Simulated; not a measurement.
# Cd4Ga10, PBE: a self-consistent calculation at fixed positions

Program: an electronic-structure code (development build), plane waves with its own PAW datasets. The cell is a known structure type with other elements put in, then strained and with its atoms displaced. It was generated, and needn't be a real material.

## Input

Lengths are in Å, energies in eV and positions fractional. Keys for the starting density, mixing and convergence are left out.

```yaml
crystal:
  lattice:
    - [9.486247, -0.0004, 0.024712]
    - [-0.0004, 9.449678, -0.004038]
    - [0.007421, -0.001213, 2.84399]
  atoms:
    - { symbol: Cd, position: [0.287001, 0.803517, 0.568583] }
    - { symbol: Cd, position: [0.188735, 0.333424, 0.499153] }
    - { symbol: Cd, position: [0.669128, 0.192481, 0.496573] }
    - { symbol: Cd, position: [0.814424, 0.69608, 0.484844] }
    - { symbol: Ga, position: [0.293682, 0.568201, 0.958795] }
    - { symbol: Ga, position: [0.459542, 0.276401, 0.060933] }
    - { symbol: Ga, position: [0.711409, 0.42199, 0.055316] }
    - { symbol: Ga, position: [0.540485, 0.722536, 0.024494] }
    - { symbol: Ga, position: [0.784915, 0.936886, 0.005734] }
    - { symbol: Ga, position: [0.936542, 0.208883, 0.023058] }
    - { symbol: Ga, position: [0.217621, 0.046757, 0.036819] }
    - { symbol: Ga, position: [0.082589, 0.80219, 0.005515] }
    - { symbol: Ga, position: [0.510149, 0.985483, 0.098499] }
    - { symbol: Ga, position: [0.994586, 0.530421, 0.952189] }
kpoints:
  mp_grid: { grid: [2, 2, 6], shift: [0.0, 0.5, 0.5] }
magnetization:
  spin_polarized: false
scf:
  occupations: { method: fermi_dirac, width: 0.0192 }
  lower_state_search: "off"
hamiltonian:
  pseudopotentials: { kind: paw }
  xc: pbe
basis:
  ecutwfc: 420
```

## Result

- Free energy: -70843.0166 eV per cell, -5060.2155 eV per atom (its zero depends on the PAW datasets)
- Energy extrapolated to zero smearing: -70843.0122 eV per cell
- Valence electrons: 210
- k-points at the start of the run: 12
- Spin: not polarised

Electrons near each atom are the smooth valence density's integral over a sphere (radii in Å: Cd 1.40, Ga 1.40). The spheres may overlap, only waves up to 11 Å⁻¹ are summed, and the values aren't ionic charges.

| Atom | Electrons |
|---|---|
| Cd 1 | 19.22 |
| Cd 2 | 18.83 |
| Cd 3 | 19.13 |
| Cd 4 | 18.96 |
| Ga 5 | 12.06 |
| Ga 6 | 12.05 |
| Ga 7 | 11.98 |
| Ga 8 | 12.03 |
| Ga 9 | 12.01 |
| Ga 10 | 11.85 |
| Ga 11 | 11.97 |
| Ga 12 | 12.27 |
| Ga 13 | 12.07 |
| Ga 14 | 12.01 |

Long-wave Fourier components of the smooth valence density, as its integral over the cell times exp(-iG·r), in electrons:

| h k l | d, Å | Re | Im |
|---|---|---|---|
| 1 0 0 | 9.486 | -1.91 | -2.10 |
| 0 1 0 | 9.450 | 1.40 | 5.36 |
| 1 -1 0 | 6.695 | -21.2 | -3.78 |
| 1 1 0 | 6.694 | -6.13 | 7.91 |
| 2 0 0 | 4.743 | -32.1 | -7.59 |
| 0 2 0 | 4.725 | -34.8 | 4.94 |
| 2 -1 0 | 4.239 | 22.3 | 1.18 |
| 2 1 0 | 4.239 | -21.1 | -9.72 |
| 1 -2 0 | 4.229 | -14.9 | -2.80 |
| 1 2 0 | 4.229 | 22.7 | -3.40 |
| 2 -2 0 | 3.348 | -13.6 | 11.7 |
| 2 2 0 | 3.347 | 9.31 | -8.72 |
| 3 0 0 | 3.162 | -10.9 | 12.5 |
| 0 3 0 | 3.150 | 3.45 | 2.03 |

This state isn't known to be the ground state.
